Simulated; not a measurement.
# Ba2PdO3, a composed functional: a self-consistent calculation at fixed positions

Program: an electronic-structure code (development build), plane waves with its own PAW datasets. The cell matches entry 1000071 of the Crystallography Open Database, at 1.012 times its volume per atom.

## Input

Lengths are in Å, energies in eV and positions fractional. Keys for the starting density, mixing and convergence are left out.

```yaml
crystal:
  lattice:
    - [0.0, 0.0, 3.851664]
    - [0.0, -4.096447, 0.0]
    - [6.694377, 2.048223, -1.925832]
  atoms:
    - { symbol: Ba, position: [0.3539, 0.3539, 0.7078] }
    - { symbol: Ba, position: [0.6461, 0.6461, 0.2922] }
    - { symbol: Pd, position: [0.0, 0.0, 0.0] }
    - { symbol: O, position: [0.0, 0.5, 0.0] }
    - { symbol: O, position: [0.1519, 0.1519, 0.3038] }
    - { symbol: O, position: [0.8481, 0.8481, 0.6962] }
kpoints:
  mp_grid: { grid: [5, 5, 3], shift: [0.5, 0.5, 0.5] }
magnetization:
  spin_polarized: false
scf:
  occupations: { method: fermi_dirac }
  lower_state_search: "off"
hamiltonian:
  pseudopotentials: { kind: paw }
  xc: { exchange: { pbe: 0.24, rpw86: 0.76 }, correlation: pbesol }
basis:
  ecutwfc: 420
```

## Result

- Free energy: -20745.2576 eV per cell, -3457.5429 eV per atom (its zero depends on the PAW datasets)
- Energy extrapolated to zero smearing: -20745.2514 eV per cell
- Valence electrons: 56
- k-points at the start of the run: 38
- Spin: not polarised

Electrons near each atom are the smooth valence density's integral over a sphere (radii in Å: Ba 1.40, Pd 1.40, O 0.95). The spheres may overlap, only waves up to 11 Å⁻¹ are summed, and the values aren't ionic charges.

| Atom | Electrons |
|---|---|
| Ba 1 | 7.42 |
| Ba 2 | 7.42 |
| Pd 3 | 17.55 |
| O 4 | 5.68 |
| O 5 | 5.62 |
| O 6 | 5.62 |

Long-wave Fourier components of the smooth valence density, as its integral over the cell times exp(-iG·r), in electrons:

| h k l | d, Å | Re | Im |
|---|---|---|---|
| 0 0 1 | 6.694 | 14.1 | 0.00 |
| 0 1 0 | 3.917 | 8.30 | 0.00 |
| 0 1 -1 | 3.917 | 8.30 | 0.00 |
| 1 0 0 | 3.701 | 18.3 | 0.00 |
| 1 0 -1 | 3.701 | 18.3 | 0.00 |
| 0 0 2 | 3.347 | 2.50 | 0.00 |
| 0 1 1 | 3.018 | 4.76 | 0.00 |
| 0 1 -2 | 3.018 | 4.76 | 0.00 |
| 1 0 1 | 2.916 | 13.1 | 0.00 |
| 1 0 -2 | 2.916 | 13.1 | 0.00 |
| 1 1 -1 | 2.806 | 21.3 | 0.00 |
| 1 -1 0 | 2.806 | 21.3 | 0.00 |
| 1 1 0 | 2.588 | 1.99 | 0.00 |
| 1 1 -2 | 2.588 | 1.99 | 0.00 |

This state isn't known to be the ground state.
